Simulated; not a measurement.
# S4Ta2, HSE06: a self-consistent calculation at fixed positions

Program: an electronic-structure code (development build), plane waves with its own PAW datasets. The cell is a known structure type with other elements put in, at an estimated volume. It was generated, and needn't be a real material.

## Input

Lengths are in Å, energies in eV and positions fractional. Keys for the starting density, mixing and convergence are left out.

```yaml
crystal:
  lattice:
    - [3.725559, 0.0, 0.0]
    - [0.0, 3.725559, 0.0]
    - [0.0, 0.0, 7.612111]
  atoms:
    - { symbol: S, position: [0.0, 0.0, 0.0] }
    - { symbol: S, position: [0.5, 0.5, 0.0] }
    - { symbol: S, position: [0.5, 0.0, 0.63] }
    - { symbol: S, position: [0.0, 0.5, 0.37] }
    - { symbol: Ta, position: [0.5, 0.0, 0.27] }
    - { symbol: Ta, position: [0.0, 0.5, 0.73] }
kpoints:
  mp_grid: { grid: [3, 3, 2], shift: [0, 0, 0] }
magnetization:
  spin_polarized: false
scf:
  occupations: { method: cold, width: 0.0183 }
hamiltonian:
  pseudopotentials: { kind: paw }
  xc: hse06
total_charge: 1
basis:
  ecutwfc: 420
```

## Result

The hybrid ran on the mesh above. Its free energy and density were then corrected to a 5×5×3 mesh, by adding the change that a PBE run showed between the two meshes.

- Free energy: -23488.9204 eV per cell, -3914.8201 eV per atom (its zero depends on the PAW datasets)
- Valence electrons: 49
- k-points at the start of the run: 6
- Spin: not polarised

Electrons near each atom are the smooth valence density's integral over a sphere (radii in Å: S 1.32, Ta 1.40). The spheres may overlap, only waves up to 11 Å⁻¹ are summed, and the values aren't ionic charges.

| Atom | Electrons |
|---|---|
| S 1 | 5.24 |
| S 2 | 5.24 |
| S 3 | 5.30 |
| S 4 | 5.30 |
| Ta 5 | 10.65 |
| Ta 6 | 10.65 |

Long-wave Fourier components of the smooth valence density, as its integral over the cell times exp(-iG·r), in electrons:

| h k l | d, Å | Re | Im |
|---|---|---|---|
| 0 0 1 | 7.612 | 0.44 | 0.00 |
| 0 0 2 | 3.806 | -9.01 | 0.00 |
| 0 1 1 | 3.346 | 0.00 | -9.79 |
| 0 1 -1 | 3.346 | 0.00 | 9.79 |
| 1 0 1 | 3.346 | 0.00 | 9.79 |
| 1 0 -1 | 3.346 | 0.00 | -9.79 |
| 0 1 2 | 2.662 | 0.00 | -1.43 |
| 0 1 -2 | 2.662 | 0.00 | 1.43 |
| 1 0 2 | 2.662 | 0.00 | 1.43 |
| 1 0 -2 | 2.662 | 0.00 | -1.43 |
| 1 1 0 | 2.634 | -10.8 | 0.00 |
| 1 -1 0 | 2.634 | -10.8 | 0.00 |
| 0 0 3 | 2.537 | 10.0 | 0.00 |
| 1 1 1 | 2.490 | 7.07 | 0.00 |

This state isn't known to be the ground state.
